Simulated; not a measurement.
# Y2O4Cu2, r2SCAN: a self-consistent calculation at fixed positions

Program: an electronic-structure code (development build), plane waves with its own PAW datasets. The cell matches entry 1531596 of the Crystallography Open Database, at 1.034 times its volume per atom.

## Input

Lengths are in Å, energies in eV and positions fractional. Keys for the starting density, mixing and convergence are left out.

```yaml
crystal:
  lattice:
    - [3.57887593, 0.0, 0.0]
    - [-1.78943796, 3.09939333, 0.0]
    - [0.0, 0.0, 11.5324617]
  atoms:
    - { symbol: "Y", position: [0.0, 0.0, 0.0] }
    - { symbol: "Y", position: [0.0, 0.0, 0.5] }
    - { symbol: O, position: [0.3333, 0.6667, 0.0905] }
    - { symbol: O, position: [0.6666, 0.3333, 0.5905] }
    - { symbol: O, position: [0.3333, 0.6667, 0.4095] }
    - { symbol: O, position: [0.6667, 0.3334, 0.9095] }
    - { symbol: Cu, position: [0.3333, 0.6667, 0.25] }
    - { symbol: Cu, position: [0.6666, 0.3333, 0.75] }
kpoints:
  mp_grid: { grid: [6, 6, 2], shift: [0.0, 0.0, 0.5] }
magnetization:
  spin_polarized: true
scf:
  occupations: { method: fermi_dirac }
hamiltonian:
  pseudopotentials: { kind: paw }
  xc: r2scan
basis:
  ecutwfc: 500
```

## Result

- Free energy: -23266.5418 eV per cell, -2908.3177 eV per atom (its zero depends on the PAW datasets)
- Energy extrapolated to zero smearing: -23266.5418 eV per cell
- Valence electrons: 84
- k-points at the start of the run: 36
- Spin: collinear, with every site's spin moment under 0.01 μB

Electrons near each atom are the smooth valence density's integral over a sphere (radii in Å: Y 1.40, O 0.95, Cu 1.40). The spheres may overlap, only waves up to 11 Å⁻¹ are summed, and the values aren't ionic charges.

| Atom | Electrons |
|---|---|
| Y 1 | 8.89 |
| Y 2 | 8.89 |
| O 3 | 5.74 |
| O 4 | 5.75 |
| O 5 | 5.75 |
| O 6 | 5.74 |
| Cu 7 | 18.95 |
| Cu 8 | 18.95 |

Long-wave Fourier components of the smooth valence density, as its integral over the cell times exp(-iG·r), in electrons:

| h k l | d, Å | Re | Im |
|---|---|---|---|
| 0 0 2 | 5.766 | -8.37 | 0.00 |
| 1 0 0 | 3.099 | -13.2 | -0.01 |
| 1 -1 0 | 3.099 | -13.3 | -0.01 |
| 0 1 0 | 3.099 | -13.2 | 0.00 |
| 1 0 1 | 2.993 | -33.6 | -0.01 |
| 1 0 -1 | 2.993 | 33.6 | 0.01 |
| 1 -1 1 | 2.993 | 33.6 | 0.01 |
| 1 -1 -1 | 2.993 | -33.6 | -0.01 |
| 0 1 1 | 2.993 | 33.6 | 0.00 |
| 0 1 -1 | 2.993 | -33.6 | 0.00 |
| 0 0 4 | 2.883 | 27.4 | 0.00 |
| 1 0 2 | 2.730 | 19.7 | 0.01 |
| 1 0 -2 | 2.730 | 19.7 | 0.00 |
| 1 -1 2 | 2.730 | 19.7 | 0.00 |

This state isn't known to be the ground state.
